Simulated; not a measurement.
# Bi4Pr2Au2, r2SCAN: a self-consistent calculation at fixed positions

Program: an electronic-structure code (development build), plane waves with its own PAW datasets. The cell is strained, with displaced atoms. It was generated, and needn't be a real material.

## Input

Lengths are in Å, energies in eV and positions fractional. Keys for the starting density, mixing and convergence are left out.

```yaml
crystal:
  lattice:
    - [4.465838, 0.002263, 0.01671]
    - [0.002263, 4.491951, 0.030636]
    - [0.035667, 0.06539, 9.61468]
  atoms:
    - { symbol: Bi, position: [0.261066, 0.292375, 0.838095] }
    - { symbol: Bi, position: [0.778433, 0.724414, 0.17841] }
    - { symbol: Pr, position: [0.732043, 0.757356, 0.758645] }
    - { symbol: Pr, position: [0.228076, 0.261343, 0.257449] }
    - { symbol: Bi, position: [0.711111, 0.270465, 0.481152] }
    - { symbol: Bi, position: [0.270437, 0.768452, 0.502179] }
    - { symbol: Au, position: [0.766072, 0.255292, 0.000158] }
    - { symbol: Au, position: [0.239223, 0.749961, 0.004373] }
kpoints:
  mp_grid: { grid: [4, 4, 2], shift: [0.0, 0.0, 0.5] }
magnetization:
  spin_polarized: false
scf:
  occupations: { method: fermi_dirac, width: 0.1338 }
  lower_state_search: standard
hamiltonian:
  pseudopotentials: { kind: paw }
  xc: r2scan
basis:
  ecutwfc: 500
```

## Result

- Free energy: -89869.6268 eV per cell, -11233.7034 eV per atom (its zero depends on the PAW datasets)
- Energy extrapolated to zero smearing: -89869.1770 eV per cell
- Valence electrons: 124
- k-points at the start of the run: 16
- Spin: not polarised

Electrons near each atom are the smooth valence density's integral over a sphere (radii in Å: Bi 1.40, Pr 1.40, Au 1.40). The spheres may overlap, only waves up to 11 Å⁻¹ are summed, and the values aren't ionic charges.

| Atom | Electrons |
|---|---|
| Bi 1 | 13.15 |
| Bi 2 | 13.11 |
| Pr 3 | 10.47 |
| Pr 4 | 10.54 |
| Bi 5 | 13.03 |
| Bi 6 | 13.01 |
| Au 7 | 18.08 |
| Au 8 | 18.11 |

Long-wave Fourier components of the smooth valence density, as its integral over the cell times exp(-iG·r), in electrons:

| h k l | d, Å | Re | Im |
|---|---|---|---|
| 0 0 1 | 9.614 | 21.8 | -2.68 |
| 0 0 2 | 4.807 | 23.5 | 4.57 |
| 0 1 0 | 4.492 | -5.53 | 0.25 |
| 1 0 0 | 4.466 | -0.11 | -0.43 |
| 0 1 1 | 4.091 | -1.55 | 0.21 |
| 1 0 1 | 4.062 | 9.76 | -3.94 |
| 0 1 -1 | 4.048 | -3.42 | -0.33 |
| 1 0 -1 | 4.039 | 3.29 | 4.09 |
| 0 1 2 | 3.304 | 18.7 | -2.59 |
| 1 0 2 | 3.284 | 9.60 | -4.13 |
| 0 1 -2 | 3.260 | -15.3 | -0.10 |
| 1 0 -2 | 3.260 | -13.2 | 0.39 |
| 0 0 3 | 3.205 | -8.42 | -0.97 |
| 1 1 0 | 3.168 | 12.8 | 0.21 |

This state isn't known to be the ground state.
